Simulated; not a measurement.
# Li4Se8Ga4, a composed functional: a self-consistent calculation at fixed positions

Program: an electronic-structure code (development build), plane waves with its own PAW datasets. The cell is a slab in vacuum. It was generated, and needn't be a real material.

## Input

Lengths are in Å, energies in eV and positions fractional. Keys for the starting density, mixing and convergence are left out.

```yaml
crystal:
  lattice:
    - [8.129855, 0.0, 0.0]
    - [0.087577, -7.082536, 0.0]
    - [0.0, 0.0, 21.39708695]
  atoms:
    - { symbol: Li, position: [0.884044, 0.411249, 0.44087296] }
    - { symbol: Li, position: [0.149829, 0.58315, 0.59577812] }
    - { symbol: Li, position: [0.404734, 0.079373, 0.59714824] }
    - { symbol: Li, position: [0.642713, 0.906109, 0.43579828] }
    - { symbol: Se, position: [0.67456, 0.879604, 0.5593001] }
    - { symbol: Se, position: [0.360384, 0.091623, 0.4005264] }
    - { symbol: Se, position: [0.13903, 0.614418, 0.40107657] }
    - { symbol: Se, position: [0.88098, 0.416139, 0.56303716] }
    - { symbol: Se, position: [0.894798, 0.068192, 0.39888119] }
    - { symbol: Se, position: [0.11855, 0.912577, 0.55741306] }
    - { symbol: Se, position: [0.418356, 0.43318, 0.55926912] }
    - { symbol: Se, position: [0.618242, 0.535652, 0.39725034] }
    - { symbol: Ga, position: [0.897874, 0.059115, 0.60274966] }
    - { symbol: Ga, position: [0.128644, 0.917455, 0.44108985] }
    - { symbol: Ga, position: [0.386799, 0.419832, 0.44332075] }
    - { symbol: Ga, position: [0.640577, 0.563571, 0.59226929] }
kpoints:
  mp_grid: { grid: [3, 3, 1], shift: [0.5, 0.0, 0.0] }
magnetization:
  spin_polarized: false
scf:
  occupations: { method: fermi_dirac }
  lower_state_search: "off"
hamiltonian:
  pseudopotentials: { kind: paw }
  xc:
    exchange: { pbe: { weight: 1.0, kappa: 1.112, mu: 0.147 } }
    correlation: pbe
efield:
  axis: 3
  dipole_correction: true
  amplitude: -0.115
basis:
  ecutwfc: 420
```

## Result

- Free energy: -59281.9407 eV per cell, -3705.1213 eV per atom (its zero depends on the PAW datasets)
- Energy extrapolated to zero smearing: -59281.7984 eV per cell
- Valence electrons: 192
- k-points at the start of the run: 5
- Spin: not polarised

Electrons near each atom are the smooth valence density's integral over a sphere (radii in Å: Li 1.40, Se 1.40, Ga 1.40). The spheres may overlap, only waves up to 11 Å⁻¹ are summed, and the values aren't ionic charges.

| Atom | Electrons |
|---|---|
| Li 1 | 2.70 |
| Li 2 | 2.65 |
| Li 3 | 2.44 |
| Li 4 | 2.61 |
| Se 5 | 15.06 |
| Se 6 | 14.95 |
| Se 7 | 14.98 |
| Se 8 | 15.04 |
| Se 9 | 14.96 |
| Se 10 | 15.14 |
| Se 11 | 15.26 |
| Se 12 | 14.98 |
| Ga 13 | 12.00 |
| Ga 14 | 12.23 |
| Ga 15 | 12.07 |
| Ga 16 | 12.35 |

Long-wave Fourier components of the smooth valence density, as its integral over the cell times exp(-iG·r), in electrons:

| h k l | d, Å | Re | Im |
|---|---|---|---|
| 0 0 1 | 21.397 | -166 | -7.59 |
| 0 0 2 | 10.698 | 97.0 | 8.66 |
| 1 0 0 | 8.129 | 3.99 | 2.67 |
| 1 0 1 | 7.599 | -19.3 | 0.95 |
| 1 0 -1 | 7.599 | 13.2 | -2.94 |
| 0 0 3 | 7.132 | -12.2 | -0.56 |
| 0 1 0 | 7.082 | -2.52 | 3.82 |
| 0 1 1 | 6.724 | 0.83 | -4.86 |
| 0 1 -1 | 6.724 | 4.50 | -2.91 |
| 1 0 2 | 6.473 | 28.4 | -5.89 |
| 1 0 -2 | 6.473 | -26.8 | -0.30 |
| 0 1 2 | 5.906 | 0.63 | 6.22 |
| 0 1 -2 | 5.906 | -6.30 | 1.57 |
| 1 1 0 | 5.373 | 36.8 | 1.37 |

This state isn't known to be the ground state.
